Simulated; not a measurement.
# TiSr7F16, PBE +U: a self-consistent calculation at fixed positions

Program: an electronic-structure code (development build), plane waves with its own PAW datasets. The cell is a crystal's, with a point defect. It was generated, and needn't be a real material.

## Input

Lengths are in Å, energies in eV and positions fractional. Keys for the starting density, mixing and convergence are left out.

```yaml
crystal:
  lattice:
    - [0.0, 5.84557916, 5.84557916]
    - [5.84557916, 0.0, 5.84557916]
    - [5.84557916, 5.84557916, 0.0]
  atoms:
    - { symbol: Ti, position: [0.0, 0.0, 0.0], spin: 2.0 }
    - { symbol: Sr, position: [0.0, 0.0, 0.5] }
    - { symbol: Sr, position: [0.0, 0.5, 0.0] }
    - { symbol: Sr, position: [0.0, 0.5, 0.5] }
    - { symbol: Sr, position: [0.5, 0.0, 0.0] }
    - { symbol: Sr, position: [0.5, 0.0, 0.5] }
    - { symbol: Sr, position: [0.5, 0.5, 0.0] }
    - { symbol: Sr, position: [0.5, 0.5, 0.5] }
    - { symbol: F, position: [0.125, 0.125, 0.125] }
    - { symbol: F, position: [0.125, 0.125, 0.625] }
    - { symbol: F, position: [0.125, 0.625, 0.125] }
    - { symbol: F, position: [0.125, 0.625, 0.625] }
    - { symbol: F, position: [0.625, 0.125, 0.125] }
    - { symbol: F, position: [0.625, 0.125, 0.625] }
    - { symbol: F, position: [0.625, 0.625, 0.125] }
    - { symbol: F, position: [0.625, 0.625, 0.625] }
    - { symbol: F, position: [0.375, 0.375, 0.375] }
    - { symbol: F, position: [0.375, 0.375, 0.875] }
    - { symbol: F, position: [0.375, 0.875, 0.375] }
    - { symbol: F, position: [0.375, 0.875, 0.875] }
    - { symbol: F, position: [0.875, 0.375, 0.375] }
    - { symbol: F, position: [0.875, 0.375, 0.875] }
    - { symbol: F, position: [0.875, 0.875, 0.375] }
    - { symbol: F, position: [0.875, 0.875, 0.875] }
kpoints:
  mp_grid: { grid: [3, 3, 3], shift: [0.0, 0.0, 0.0] }
magnetization:
  spin_polarized: true
scf:
  occupations: { method: fermi_dirac }
hamiltonian:
  pseudopotentials: { kind: paw }
  xc: pbe
  hubbard:
    projectors: all-electron-ortho-atomic
    sites: [{ species: Ti, l: d, u_eff: 3.99 }]
basis:
  ecutwfc: 420
```

## Result

- Free energy: -40287.6163 eV per cell, -1678.6507 eV per atom (its zero depends on the PAW datasets)
- Energy extrapolated to zero smearing: -40287.6163 eV per cell
- Valence electrons: 194
- k-points at the start of the run: 4
- Spin: collinear
- Total spin moment of the cell: about 2.0 μB

Electrons near each atom are the smooth valence density's integral over a sphere (radii in Å: Ti 1.40, Sr 1.40, F 0.96). The spheres may overlap, only waves up to 11 Å⁻¹ are summed, and the values aren't ionic charges. The spin moments are the program's own, from other spheres that don't overlap.

| Atom | Electrons | Spin moment, μB |
|---|---|---|
| Ti 1 | 10.24 | 1.63 |
| Sr 2 | 8.04 | 0.00 |
| Sr 3 | 8.04 | 0.00 |
| Sr 4 | 8.04 | 0.00 |
| Sr 5 | 8.04 | 0.00 |
| Sr 6 | 8.04 | 0.00 |
| Sr 7 | 8.04 | 0.00 |
| Sr 8 | 8.04 | 0.00 |
| F 9 | 6.71 | 0.00 |
| F 10 | 6.71 | 0.00 |
| F 11 | 6.71 | 0.00 |
| F 12 | 6.72 | 0.00 |
| F 13 | 6.71 | 0.00 |
| F 14 | 6.72 | 0.00 |
| F 15 | 6.72 | 0.00 |
| F 16 | 6.72 | 0.00 |
| F 17 | 6.72 | 0.00 |
| F 18 | 6.72 | 0.00 |
| F 19 | 6.72 | 0.00 |
| F 20 | 6.71 | 0.00 |
| F 21 | 6.72 | 0.00 |
| F 22 | 6.71 | 0.00 |
| F 23 | 6.71 | 0.00 |
| F 24 | 6.71 | 0.00 |

Eigenvalues of the Hubbard occupation matrices (spin up; spin down):

- Ti 1 3d: 0.05 0.05 0.05 1.00 1.00; 0.01 0.01 0.04 0.04 0.04

Long-wave Fourier components of the smooth valence density, as its integral over the cell times exp(-iG·r), in electrons:

| h k l | d, Å | Re | Im |
|---|---|---|---|
| 0 0 1 | 6.750 | 2.23 | 0.00 |
| 0 1 0 | 6.750 | 2.23 | 0.00 |
| 1 0 0 | 6.750 | 2.23 | 0.00 |
| 1 1 1 | 6.750 | 2.23 | 0.00 |
| 0 1 1 | 5.846 | 2.31 | 0.00 |
| 1 0 1 | 5.846 | 2.31 | 0.00 |
| 1 1 0 | 5.846 | 2.31 | 0.00 |
| 0 1 -1 | 4.133 | 2.42 | 0.00 |
| 1 0 -1 | 4.133 | 2.42 | 0.00 |
| 1 1 2 | 4.133 | 2.42 | 0.00 |
| 1 -1 0 | 4.133 | 2.42 | 0.00 |
| 1 2 1 | 4.133 | 2.42 | 0.00 |
| 2 1 1 | 4.133 | 2.42 | 0.00 |
| 0 1 2 | 3.525 | 2.54 | 0.00 |

This state isn't known to be the ground state.
